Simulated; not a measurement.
# LiAg2In, revPBE with spin-orbit coupling: a self-consistent calculation at fixed positions

Program: an electronic-structure code (development build), plane waves with its own PAW datasets. The cell is a known structure type with other elements put in, at an estimated volume, with no exact symmetry. It was generated, and needn't be a real material.

## Input

Lengths are in Å, energies in eV and positions fractional. Keys for the starting density, mixing and convergence are left out.

```yaml
crystal:
  lattice:
    - [-0.02634431, 3.30277531, 3.34095346]
    - [3.16039403, 0.09686679, 3.21774236]
    - [3.19327766, 3.21244783, 0.06398317]
  atoms:
    - { symbol: Li, position: [0.066866, 0.992493, 0.990422] }
    - { symbol: Ag, position: [0.339906, 0.186358, 0.24823] }
    - { symbol: Ag, position: [0.790772, 0.798707, 0.658273] }
    - { symbol: In, position: [0.467006, 0.573954, 0.542457] }
kpoints:
  mp_grid: { grid: [5, 5, 5], shift: [0.0, 0.0, 0.0] }
magnetization:
  noncollinear: true
  spin_orbit: true
scf:
  occupations: { method: fermi_dirac }
hamiltonian:
  pseudopotentials: { kind: paw_fr }
  xc: revpbe
basis:
  ecutwfc: 420
```

## Result

- Free energy: -21007.0032 eV per cell, -5251.7508 eV per atom (its zero depends on the PAW datasets)
- Energy extrapolated to zero smearing: -21006.9877 eV per cell
- Valence electrons: 54
- k-points at the start of the run: 63
- Spin: spinor wavefunctions, with every site's spin moment under 0.01 μB

Electrons near each atom are the smooth valence density's integral over a sphere (radii in Å: Li 1.40, Ag 1.40, In 1.40). The spheres may overlap, only waves up to 11 Å⁻¹ are summed, and the values aren't ionic charges.

| Atom | Electrons |
|---|---|
| Li 1 | 2.94 |
| Ag 2 | 18.39 |
| Ag 3 | 18.23 |
| In 4 | 11.92 |

Long-wave Fourier components of the smooth valence density, as the integral over the cell of the density times exp(-iG·r), in electrons:

| h k l | d, Å | Re | Im |
|---|---|---|---|
| 1 0 0 | 3.803 | -11.0 | -0.94 |
| 1 1 1 | 3.762 | -3.32 | 3.66 |
| 0 0 1 | 3.665 | -14.1 | 0.14 |
| 0 1 0 | 3.615 | 4.11 | 4.49 |
| 1 1 0 | 3.243 | -14.8 | 6.50 |
| 1 0 1 | 3.205 | -14.0 | 1.63 |
| 0 1 1 | 3.190 | -16.9 | -13.9 |
| 2 1 1 | 2.349 | 24.2 | -12.0 |
| 1 0 -1 | 2.295 | 21.4 | -10.8 |
| 1 1 2 | 2.264 | 23.1 | -0.33 |
| 1 -1 0 | 2.258 | 20.9 | -4.74 |
| 1 2 1 | 2.253 | 23.2 | -5.43 |
| 0 1 -1 | 2.216 | 21.6 | -4.81 |
| 2 1 0 | 1.992 | -4.20 | -0.29 |

This state isn't known to be the ground state.
